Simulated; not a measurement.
# Sn2PrNi2, PBE: a self-consistent calculation at fixed positions

Program: an electronic-structure code (development build), plane waves with its own PAW datasets. The cell is disordered. It was generated, and needn't be a real material.

## Input

Lengths are in Å, energies in eV and positions fractional. Keys for the starting density, mixing and convergence are left out.

```yaml
crystal:
  lattice:
    - [4.608938, 0.999363, -1.062398]
    - [0.065746, 4.976969, 1.209254]
    - [-0.269296, -0.251312, 4.593056]
  atoms:
    - { symbol: Sn, position: [0.317782, 0.595548, 0.58048] }
    - { symbol: Sn, position: [0.89598, 0.402259, 0.746764] }
    - { symbol: Pr, position: [0.458428, 0.120806, 0.292114] }
    - { symbol: Ni, position: [0.705806, 0.615801, 0.138048] }
    - { symbol: Ni, position: [0.008772, 0.881781, 0.830129] }
kpoints:
  mp_grid: { grid: [4, 4, 4], shift: [0.5, 0.0, 0.5] }
magnetization:
  spin_polarized: false
scf:
  occupations: { method: fermi_dirac }
  lower_state_search: "off"
hamiltonian:
  pseudopotentials: { kind: paw }
  xc: pbe
basis:
  ecutwfc: 420
```

## Result

- Free energy: -30661.8169 eV per cell, -6132.3634 eV per atom (its zero depends on the PAW datasets)
- Energy extrapolated to zero smearing: -30661.5839 eV per cell
- Valence electrons: 77
- k-points at the start of the run: 32
- Spin: not polarised

Electrons near each atom are the smooth valence density's integral over a sphere (radii in Å: Sn 1.40, Pr 1.40, Ni 1.38). The spheres may overlap, only waves up to 11 Å⁻¹ are summed, and the values aren't ionic charges.

| Atom | Electrons |
|---|---|
| Sn 1 | 12.54 |
| Sn 2 | 12.63 |
| Pr 3 | 10.47 |
| Ni 4 | 17.52 |
| Ni 5 | 17.51 |

Long-wave Fourier components of the smooth valence density, as its integral over the cell times exp(-iG·r), in electrons:

| h k l | d, Å | Re | Im |
|---|---|---|---|
| 0 1 0 | 4.907 | -11.8 | 15.2 |
| 1 0 0 | 4.512 | 7.21 | 8.83 |
| 0 0 1 | 4.285 | 6.06 | 9.28 |
| 1 0 -1 | 3.781 | 1.54 | -11.8 |
| 1 1 0 | 3.774 | 4.06 | -4.72 |
| 0 1 1 | 3.699 | 0.64 | 9.39 |
| 1 -1 -1 | 3.028 | 19.6 | -8.75 |
| 1 -1 0 | 3.000 | 8.59 | -14.1 |
| 1 1 -1 | 2.962 | 5.11 | -27.2 |
| 0 1 -1 | 2.900 | 5.36 | 4.25 |
| 1 1 1 | 2.718 | -12.0 | 10.5 |
| 1 0 1 | 2.700 | 15.4 | 36.6 |
| 0 2 0 | 2.453 | 7.33 | -3.76 |
| 1 2 0 | 2.394 | 3.14 | 26.6 |

This state isn't known to be the ground state.
